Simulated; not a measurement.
# Ge2O10Li2Ta2N, PBE: a self-consistent calculation at fixed positions

Program: an electronic-structure code (development build), plane waves with its own PAW datasets. The cell is a crystal's, with a point defect. It was generated, and needn't be a real material.

## Input

Lengths are in Å, energies in eV and positions fractional. Keys for the starting density, mixing and convergence are left out.

```yaml
crystal:
  lattice:
    - [3.916607, 4.186897, -0.00052]
    - [3.900303, -4.171678, 0.022915]
    - [3.795249, 0.026256, -6.707871]
  atoms:
    - { symbol: Ge, position: [0.348656, 0.628432, 0.744296] }
    - { symbol: Ge, position: [0.659105, 0.366251, 0.257221] }
    - { symbol: O, position: [0.702906, 0.688268, 0.642829] }
    - { symbol: O, position: [0.325257, 0.301041, 0.858747] }
    - { symbol: O, position: [0.293177, 0.32141, 0.349316] }
    - { symbol: O, position: [0.711613, 0.696645, 0.152284] }
    - { symbol: O, position: [0.246925, 0.769379, 0.91664] }
    - { symbol: O, position: [0.235622, 0.741204, 0.579366] }
    - { symbol: O, position: [0.762575, 0.234389, 0.066743] }
    - { symbol: O, position: [0.740068, 0.224731, 0.462514] }
    - { symbol: O, position: [0.108701, 0.927895, 0.250494] }
    - { symbol: O, position: [0.949311, 0.076379, 0.736801] }
    - { symbol: Li, position: [0.290144, 0.707202, 0.245618] }
    - { symbol: Li, position: [0.722616, 0.30943, 0.746133] }
    - { symbol: Ta, position: [0.007041, 0.00264, 0.014228] }
    - { symbol: Ta, position: [0.009831, 0.0002, 0.501894] }
    - { symbol: "N", position: [0.696225, 0.692937, 0.418868] }
kpoints:
  mp_grid: { grid: [4, 4, 3], shift: [0.5, 0.5, 0.5] }
magnetization:
  spin_polarized: false
scf:
  occupations: { method: fermi_dirac }
  lower_state_search: "off"
hamiltonian:
  pseudopotentials: { kind: paw }
  xc: pbe
basis:
  ecutwfc: 420
```

## Result

- Free energy: -34925.2258 eV per cell, -2054.4250 eV per atom (its zero depends on the PAW datasets)
- Energy extrapolated to zero smearing: -34925.1308 eV per cell
- Valence electrons: 125
- k-points at the start of the run: 24
- Spin: not polarised

Electrons near each atom are the smooth valence density's integral over a sphere (radii in Å: Ge 1.40, O 0.95, Li 1.40, Ta 1.40, N 1.02). The spheres may overlap, only waves up to 11 Å⁻¹ are summed, and the values aren't ionic charges.

| Atom | Electrons |
|---|---|
| Ge 1 | 15.35 |
| Ge 2 | 14.38 |
| O 3 | 5.72 |
| O 4 | 5.75 |
| O 5 | 5.67 |
| O 6 | 5.77 |
| O 7 | 5.75 |
| O 8 | 5.90 |
| O 9 | 5.72 |
| O 10 | 5.72 |
| O 11 | 5.79 |
| O 12 | 5.74 |
| Li 13 | 3.58 |
| Li 14 | 3.06 |
| Ta 15 | 11.23 |
| Ta 16 | 11.42 |
| N 17 | 4.44 |

Long-wave Fourier components of the smooth valence density, as its integral over the cell times exp(-iG·r), in electrons:

| h k l | d, Å | Re | Im |
|---|---|---|---|
| 0 0 1 | 6.719 | -6.04 | -1.58 |
| 1 0 0 | 5.283 | 7.06 | 1.93 |
| 0 1 0 | 5.280 | 4.10 | 3.67 |
| 1 0 1 | 5.243 | 21.6 | -4.39 |
| 0 1 1 | 5.211 | -11.9 | -4.01 |
| 1 -1 0 | 4.179 | 18.2 | -2.00 |
| 1 1 1 | 3.908 | -3.03 | 4.36 |
| 1 -1 1 | 3.558 | -26.6 | -3.22 |
| 0 1 -1 | 3.553 | 15.0 | -2.77 |
| 1 0 -1 | 3.545 | -16.8 | -3.64 |
| 1 -1 -1 | 3.540 | 20.9 | 1.28 |
| 1 0 2 | 3.509 | 34.7 | -0.42 |
| 0 1 2 | 3.490 | 36.9 | -3.65 |
| 1 1 0 | 3.407 | 49.2 | -3.13 |

This state isn't known to be the ground state.
